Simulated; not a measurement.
# Ti2N2Br2, a composed functional: a self-consistent calculation at fixed positions

Program: an electronic-structure code (development build), plane waves with its own PAW datasets. The cell matches entry 1537489 of the Crystallography Open Database, at 1.020 times its volume per atom.

## Input

Lengths are in Å, energies in eV and positions fractional. Keys for the starting density, mixing and convergence are left out.

```yaml
crystal:
  lattice:
    - [3.952503, 0.0, 0.0]
    - [0.0, 3.37075, 0.0]
    - [0.0, 0.0, 8.386111]
  atoms:
    - { symbol: Ti, position: [0.0, 0.5, 0.08], spin: 1.0 }
    - { symbol: Ti, position: [0.5, 0.0, 0.92], spin: 1.0 }
    - { symbol: "N", position: [0.0, 0.0, 0.95] }
    - { symbol: "N", position: [0.5, 0.5, 0.05] }
    - { symbol: Br, position: [0.0, 0.0, 0.33] }
    - { symbol: Br, position: [0.5, 0.5, 0.67] }
kpoints:
  mp_grid: { grid: [3, 3, 1], shift: [0, 0, 0] }
magnetization:
  spin_polarized: true
scf:
  occupations: { method: fermi_dirac, width: 0.0388 }
hamiltonian:
  pseudopotentials: { kind: paw }
  xc:
    exchange: pbe
    correlation: pbe
    exx: { coeff: 0.465, omega: 0.141 }
basis:
  ecutwfc: 420
```

## Result

The hybrid ran on the mesh above. Its free energy and density were then corrected to a 5×5×2 mesh, by adding the change that a PBE run showed between the two meshes.

- Free energy: -11347.7187 eV per cell, -1891.2864 eV per atom (its zero depends on the PAW datasets)
- Valence electrons: 48
- k-points at the start of the run: 4
- Spin: collinear, with every site's spin moment under 0.01 μB

Electrons near each atom are the smooth valence density's integral over a sphere (radii in Å: Ti 1.40, N 1.02, Br 1.40). The spheres may overlap, only waves up to 11 Å⁻¹ are summed, and the values aren't ionic charges.

| Atom | Electrons |
|---|---|
| Ti 1 | 11.43 |
| Ti 2 | 11.43 |
| N 3 | 5.10 |
| N 4 | 5.10 |
| Br 5 | 6.11 |
| Br 6 | 6.11 |

Long-wave Fourier components of the smooth valence density, as its integral over the cell times exp(-iG·r), in electrons:

| h k l | d, Å | Re | Im |
|---|---|---|---|
| 0 0 1 | 8.386 | 22.2 | 0.00 |
| 0 0 2 | 4.193 | 11.3 | 0.00 |
| 1 0 1 | 3.575 | 0.00 | -11.8 |
| 1 0 -1 | 3.575 | 0.00 | 11.8 |
| 0 1 1 | 3.128 | 0.00 | 3.75 |
| 0 1 -1 | 3.128 | 0.00 | -3.75 |
| 1 0 2 | 2.876 | 0.00 | -3.27 |
| 1 0 -2 | 2.876 | 0.00 | 3.27 |
| 0 0 3 | 2.795 | 9.88 | 0.00 |
| 0 1 2 | 2.627 | 0.00 | 17.9 |
| 0 1 -2 | 2.627 | 0.00 | -17.9 |
| 1 1 0 | 2.565 | -2.26 | 0.00 |
| 1 -1 0 | 2.565 | -2.26 | 0.00 |
| 1 1 1 | 2.453 | -6.52 | 0.00 |

This state isn't known to be the ground state.
